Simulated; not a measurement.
# Sm3Pt3Mg3, r2SCAN: a self-consistent calculation at fixed positions

Program: an electronic-structure code (development build), plane waves with its own PAW datasets. The cell is strained, with displaced atoms. It was generated, and needn't be a real material.

## Input

Lengths are in Å, energies in eV and positions fractional. Keys for the starting density, mixing and convergence are left out.

```yaml
crystal:
  lattice:
    - [3.862606, 6.381788, 0.130971]
    - [-3.552598, 6.202804, 0.217162]
    - [-0.047481, 0.110724, 4.163753]
  atoms:
    - { symbol: Sm, position: [0.413138, 0.552443, 0.04563] }
    - { symbol: Sm, position: [0.589984, 0.998684, 0.991687] }
    - { symbol: Sm, position: [0.030508, 0.372827, 0.044489] }
    - { symbol: Pt, position: [0.009776, 0.011474, 0.04047] }
    - { symbol: Mg, position: [0.791985, 0.209579, 0.482492] }
    - { symbol: Mg, position: [0.239629, 0.026753, 0.471926] }
    - { symbol: Mg, position: [0.025024, 0.737035, 0.525139] }
    - { symbol: Pt, position: [0.359186, 0.270643, 0.536347] }
    - { symbol: Pt, position: [0.674419, 0.634146, 0.483743] }
kpoints:
  mp_grid: { grid: [3, 3, 4], shift: [0.5, 0.0, 0.5] }
magnetization:
  spin_polarized: false
scf:
  occupations: { method: fermi_dirac, width: 0.015 }
hamiltonian:
  pseudopotentials: { kind: paw }
  xc: r2scan
basis:
  ecutwfc: 500
```

## Result

- Free energy: -68155.2999 eV per cell, -7572.8111 eV per atom (its zero depends on the PAW datasets)
- Energy extrapolated to zero smearing: -68155.2948 eV per cell
- Valence electrons: 132
- k-points at the start of the run: 18
- Spin: not polarised

Electrons near each atom are the smooth valence density's integral over a sphere (radii in Å: Sm 1.40, Pt 1.40, Mg 1.40). The spheres may overlap, only waves up to 11 Å⁻¹ are summed, and the values aren't ionic charges.

| Atom | Electrons |
|---|---|
| Sm 1 | 13.73 |
| Sm 2 | 13.83 |
| Sm 3 | 13.87 |
| Pt 4 | 17.20 |
| Mg 5 | 9.28 |
| Mg 6 | 9.43 |
| Mg 7 | 9.01 |
| Pt 8 | 17.26 |
| Pt 9 | 17.00 |

Long-wave Fourier components of the smooth valence density, as its integral over the cell times exp(-iG·r), in electrons:

| h k l | d, Å | Re | Im |
|---|---|---|---|
| 1 0 0 | 6.523 | 0.63 | -3.20 |
| 1 1 0 | 6.280 | -1.48 | -3.21 |
| 0 1 0 | 6.246 | 4.99 | -11.6 |
| 0 0 1 | 4.158 | -5.16 | -8.57 |
| 2 1 0 | 3.725 | 22.1 | -5.62 |
| 1 -1 0 | 3.703 | 21.8 | 1.09 |
| 1 2 0 | 3.569 | 9.40 | 10.8 |
| 1 1 1 | 3.558 | 3.01 | -3.15 |
| 0 1 1 | 3.541 | 7.73 | 0.10 |
| 1 0 1 | 3.517 | 8.94 | -6.73 |
| 1 0 -1 | 3.496 | 7.81 | 1.73 |
| 0 1 -1 | 3.386 | 6.91 | -1.36 |
| 1 1 -1 | 3.382 | 17.3 | 8.93 |
| 2 0 0 | 3.262 | 12.8 | -2.69 |

This state isn't known to be the ground state.
